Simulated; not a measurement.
# Ti2Ge2Tb2, PBE: a self-consistent calculation at fixed positions

Program: an electronic-structure code (development build), plane waves with its own PAW datasets. The cell is strained, with displaced atoms. It was generated, and needn't be a real material.

## Input

Lengths are in Å, energies in eV and positions fractional. Keys for the starting density, mixing and convergence are left out.

```yaml
crystal:
  lattice:
    - [4.026377, -0.011614, -0.023075]
    - [-0.011614, 3.965447, -0.002615]
    - [-0.04362, -0.004942, 7.571152]
  atoms:
    - { symbol: Ti, position: [0.750867, 0.19479, 0.027696] }
    - { symbol: Ti, position: [0.245861, 0.811, 0.026653] }
    - { symbol: Ge, position: [0.244964, 0.279852, 0.265963] }
    - { symbol: Ge, position: [0.760432, 0.723032, 0.750996] }
    - { symbol: Tb, position: [0.254572, 0.214124, 0.659328] }
    - { symbol: Tb, position: [0.786436, 0.729522, 0.373681] }
kpoints:
  mp_grid: { grid: [5, 5, 3], shift: [0.5, 0.5, 0.5] }
magnetization:
  spin_polarized: false
scf:
  occupations: { method: fermi_dirac }
  lower_state_search: "off"
hamiltonian:
  pseudopotentials: { kind: paw }
  xc: pbe
basis:
  ecutwfc: 420
```

## Result

- Free energy: -33469.4074 eV per cell, -5578.2346 eV per atom (its zero depends on the PAW datasets)
- Energy extrapolated to zero smearing: -33468.5740 eV per cell
- Valence electrons: 90
- k-points at the start of the run: 38
- Spin: not polarised

Electrons near each atom are the smooth valence density's integral over a sphere (radii in Å: Ti 1.40, Ge 1.40, Tb 1.40). The spheres may overlap, only waves up to 11 Å⁻¹ are summed, and the values aren't ionic charges.

| Atom | Electrons |
|---|---|
| Ti 1 | 10.95 |
| Ti 2 | 10.98 |
| Ge 3 | 13.27 |
| Ge 4 | 13.14 |
| Tb 5 | 16.93 |
| Tb 6 | 17.00 |

Long-wave Fourier components of the smooth valence density, as its integral over the cell times exp(-iG·r), in electrons:

| h k l | d, Å | Re | Im |
|---|---|---|---|
| 0 0 1 | 7.571 | -1.06 | -1.43 |
| 1 0 0 | 4.026 | 4.19 | -0.37 |
| 0 1 0 | 3.965 | 3.68 | 0.18 |
| 0 0 2 | 3.785 | -11.5 | -2.22 |
| 1 0 -1 | 3.572 | -0.65 | 1.37 |
| 1 0 1 | 3.538 | -2.68 | -2.90 |
| 0 1 -1 | 3.515 | 6.58 | -4.05 |
| 0 1 1 | 3.511 | 4.67 | 1.63 |
| 1 -1 0 | 2.833 | 26.6 | -7.17 |
| 1 1 0 | 2.817 | -27.5 | -0.67 |
| 1 0 -2 | 2.774 | 18.0 | 1.42 |
| 1 0 2 | 2.742 | -19.1 | 6.89 |
| 0 1 -2 | 2.740 | 25.4 | 9.54 |
| 0 1 2 | 2.736 | -11.8 | -1.65 |

This state isn't known to be the ground state.
